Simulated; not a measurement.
# Al6P6, PBE: a self-consistent calculation at fixed positions

Program: an electronic-structure code (development build), plane waves with its own PAW datasets. The cell is a known structure type with other elements put in, then strained and with its atoms displaced. It was generated, and needn't be a real material.

## Input

Lengths are in Å, energies in eV and positions fractional. Keys for the starting density, mixing and convergence are left out.

```yaml
crystal:
  lattice:
    - [-0.021509, 3.53225, -0.003806]
    - [7.498567, -1.811097, 0.101059]
    - [1.648408, -0.001162, -8.764891]
  atoms:
    - { symbol: Al, position: [0.072289, 0.1225, 0.896035] }
    - { symbol: Al, position: [0.98315, 0.838366, 0.095772] }
    - { symbol: Al, position: [0.614072, 0.249495, 0.57656] }
    - { symbol: Al, position: [0.323848, 0.740573, 0.43432] }
    - { symbol: Al, position: [0.751017, 0.542742, 0.708579] }
    - { symbol: Al, position: [0.174405, 0.533827, 0.283779] }
    - { symbol: P, position: [0.626925, 0.315559, 0.334238] }
    - { symbol: P, position: [0.306037, 0.670715, 0.681856] }
    - { symbol: P, position: [0.53466, 0.306269, 0.969294] }
    - { symbol: P, position: [0.318174, 0.692781, 0.042156] }
    - { symbol: P, position: [0.042205, 0.06738, 0.696698] }
    - { symbol: P, position: [0.962727, 0.956644, 0.333196] }
kpoints:
  mp_grid: { grid: [5, 3, 2], shift: [0.0, 0.0, 0.5] }
magnetization:
  spin_polarized: false
scf:
  occupations: { method: gaussian, width: 0.0149 }
  lower_state_search: "off"
hamiltonian:
  pseudopotentials: { kind: paw }
  xc: pbe
basis:
  ecutwfc: 420
```

## Result

- Free energy: -7751.8554 eV per cell, -645.9879 eV per atom (its zero depends on the PAW datasets)
- Energy extrapolated to zero smearing: -7751.8546 eV per cell
- Valence electrons: 48
- k-points at the start of the run: 15
- Spin: not polarised

Electrons near each atom are the smooth valence density's integral over a sphere (radii in Å: Al 1.40, P 1.39). The spheres may overlap, only waves up to 11 Å⁻¹ are summed, and the values aren't ionic charges.

| Atom | Electrons |
|---|---|
| Al 1 | 2.98 |
| Al 2 | 2.74 |
| Al 3 | 2.43 |
| Al 4 | 2.53 |
| Al 5 | 2.86 |
| Al 6 | 2.54 |
| P 7 | 4.61 |
| P 8 | 5.08 |
| P 9 | 4.39 |
| P 10 | 4.85 |
| P 11 | 4.85 |
| P 12 | 4.35 |

Long-wave Fourier components of the smooth valence density, as its integral over the cell times exp(-iG·r), in electrons:

| h k l | d, Å | Re | Im |
|---|---|---|---|
| 0 0 1 | 8.786 | -0.71 | 0.48 |
| 0 1 0 | 7.377 | -0.45 | 0.69 |
| 0 1 1 | 6.198 | 0.23 | 0.62 |
| 0 1 -1 | 5.225 | -2.28 | 0.04 |
| 0 0 2 | 4.393 | -1.96 | 0.47 |
| 0 1 2 | 4.096 | 3.91 | 1.00 |
| 0 2 0 | 3.688 | -3.88 | -2.20 |
| 0 2 1 | 3.631 | 3.86 | 0.43 |
| 0 1 -2 | 3.518 | -5.86 | -0.99 |
| 1 -1 0 | 3.445 | 0.48 | -1.39 |
| 1 0 0 | 3.425 | -0.13 | -2.94 |
| 1 -1 -1 | 3.249 | 1.60 | -1.43 |
| 1 0 1 | 3.238 | 0.30 | -1.28 |
| 0 2 -1 | 3.210 | -8.27 | -0.10 |

This state isn't known to be the ground state.
